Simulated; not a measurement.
# Os2Si2La, PBE with spin-orbit coupling: a self-consistent calculation at fixed positions

Program: an electronic-structure code (development build), plane waves with its own PAW datasets. The cell matches entry 1538243 of the Crystallography Open Database, at 1.004 times its volume per atom.

## Input

Lengths are in Å, energies in eV and positions fractional. Keys for the starting density, mixing and convergence are left out.

```yaml
crystal:
  lattice:
    - [0.0, 4.205742, 0.0]
    - [4.205742, 0.0, 0.0]
    - [2.102871, 2.102871, -5.037927]
  atoms:
    - { symbol: Os, position: [0.75, 0.25, 0.5], spin: 2, spin_axis: [0.35945, 0.35945, -0.86115] }
    - { symbol: Os, position: [0.25, 0.75, 0.5], spin: 2, spin_axis: [0.35945, 0.35945, -0.86115] }
    - { symbol: Si, position: [0.375, 0.375, 0.25] }
    - { symbol: Si, position: [0.625, 0.625, 0.75] }
    - { symbol: La, position: [0.0, 0.0, 0.0] }
kpoints:
  mp_grid: { grid: [5, 5, 4], shift: [0.5, 0.5, 0.5] }
magnetization:
  noncollinear: true
  spin_orbit: true
scf:
  occupations: { method: fermi_dirac }
hamiltonian:
  pseudopotentials: { kind: paw_fr }
  xc: pbe
basis:
  ecutwfc: 420
```

## Result

- Free energy: -30358.0087 eV per cell, -6071.6017 eV per atom (its zero depends on the PAW datasets)
- Energy extrapolated to zero smearing: -30357.9598 eV per cell
- Valence electrons: 51
- k-points at the start of the run: 30
- Spin: spinor wavefunctions, with every site's spin moment under 0.01 μB

Electrons near each atom are the smooth valence density's integral over a sphere (radii in Å: Os 1.40, Si 1.40, La 1.40). The spheres may overlap, only waves up to 11 Å⁻¹ are summed, and the values aren't ionic charges.

| Atom | Electrons |
|---|---|
| Os 1 | 14.99 |
| Os 2 | 14.99 |
| Si 3 | 3.92 |
| Si 4 | 3.92 |
| La 5 | 8.27 |

Long-wave Fourier components of the smooth valence density, as its integral over the cell times exp(-iG·r), in electrons:

| h k l | d, Å | Re | Im |
|---|---|---|---|
| 0 0 1 | 5.038 | -18.6 | 0.00 |
| 0 1 0 | 3.881 | 3.15 | 0.00 |
| 0 1 1 | 3.881 | 3.15 | 0.00 |
| 1 0 0 | 3.881 | 3.15 | 0.00 |
| 1 0 1 | 3.881 | 3.15 | 0.00 |
| 1 1 1 | 2.974 | -12.0 | 0.00 |
| 1 -1 0 | 2.974 | -12.0 | 0.00 |
| 0 1 2 | 2.624 | 4.07 | 0.00 |
| 0 1 -1 | 2.624 | 4.07 | 0.00 |
| 1 0 2 | 2.624 | 4.07 | 0.00 |
| 1 0 -1 | 2.624 | 4.07 | 0.00 |
| 1 1 0 | 2.561 | 17.9 | 0.00 |
| 1 1 2 | 2.561 | 17.9 | 0.00 |
| 1 -1 1 | 2.561 | 17.9 | 0.00 |

This state isn't known to be the ground state.
